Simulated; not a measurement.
# K2O2Pt, PBE: a self-consistent calculation at fixed positions

Program: an electronic-structure code (development build), plane waves with its own PAW datasets. The cell is a known structure type with other elements put in, at an estimated volume. It was generated, and needn't be a real material.

## Input

Lengths are in Å, energies in eV and positions fractional. Keys for the starting density, mixing and convergence are left out.

```yaml
crystal:
  lattice:
    - [0.0, 3.514376, 0.0]
    - [5.166211, 0.0, 0.0]
    - [2.583105, 1.757188, -5.401705]
  atoms:
    - { symbol: K, position: [0.32, 0.32, 0.36] }
    - { symbol: K, position: [0.68, 0.68, 0.64] }
    - { symbol: O, position: [0.36, 0.86, 0.28] }
    - { symbol: O, position: [0.64, 0.14, 0.72] }
    - { symbol: Pt, position: [0.0, 0.0, 0.0] }
kpoints:
  mp_grid: { grid: [5, 4, 4], shift: [0.0, 0.0, 0.0] }
magnetization:
  spin_polarized: false
scf:
  occupations: { method: fermi_dirac }
  lower_state_search: "off"
hamiltonian:
  pseudopotentials: { kind: paw }
  xc: pbe
basis:
  ecutwfc: 420
```

## Result

- Free energy: -16732.5572 eV per cell, -3346.5114 eV per atom (its zero depends on the PAW datasets)
- Energy extrapolated to zero smearing: -16732.5547 eV per cell
- Valence electrons: 48
- k-points at the start of the run: 27
- Spin: not polarised

Electrons near each atom are the smooth valence density's integral over a sphere (radii in Å: K 1.40, O 0.95, Pt 1.40). The spheres may overlap, only waves up to 11 Å⁻¹ are summed, and the values aren't ionic charges.

| Atom | Electrons |
|---|---|
| K 1 | 7.91 |
| K 2 | 7.91 |
| O 3 | 5.48 |
| O 4 | 5.48 |
| Pt 5 | 16.59 |

Long-wave Fourier components of the smooth valence density, as its integral over the cell times exp(-iG·r), in electrons:

| h k l | d, Å | Re | Im |
|---|---|---|---|
| 0 0 1 | 5.402 | 3.87 | 0.00 |
| 0 1 0 | 4.661 | 15.5 | 0.00 |
| 0 1 1 | 4.661 | 15.5 | 0.00 |
| 1 0 0 | 3.342 | 1.05 | 0.00 |
| 1 0 1 | 3.342 | 1.05 | 0.00 |
| 0 1 2 | 2.954 | 12.5 | 0.00 |
| 0 1 -1 | 2.954 | 12.5 | 0.00 |
| 1 1 1 | 2.906 | 11.6 | 0.00 |
| 1 -1 0 | 2.906 | 11.6 | 0.00 |
| 0 0 2 | 2.701 | 0.37 | 0.00 |
| 0 2 1 | 2.583 | 25.3 | 0.00 |
| 1 1 0 | 2.559 | 5.25 | 0.00 |
| 1 1 2 | 2.559 | 5.25 | 0.00 |
| 1 -1 1 | 2.559 | 5.25 | 0.00 |

This state isn't known to be the ground state.
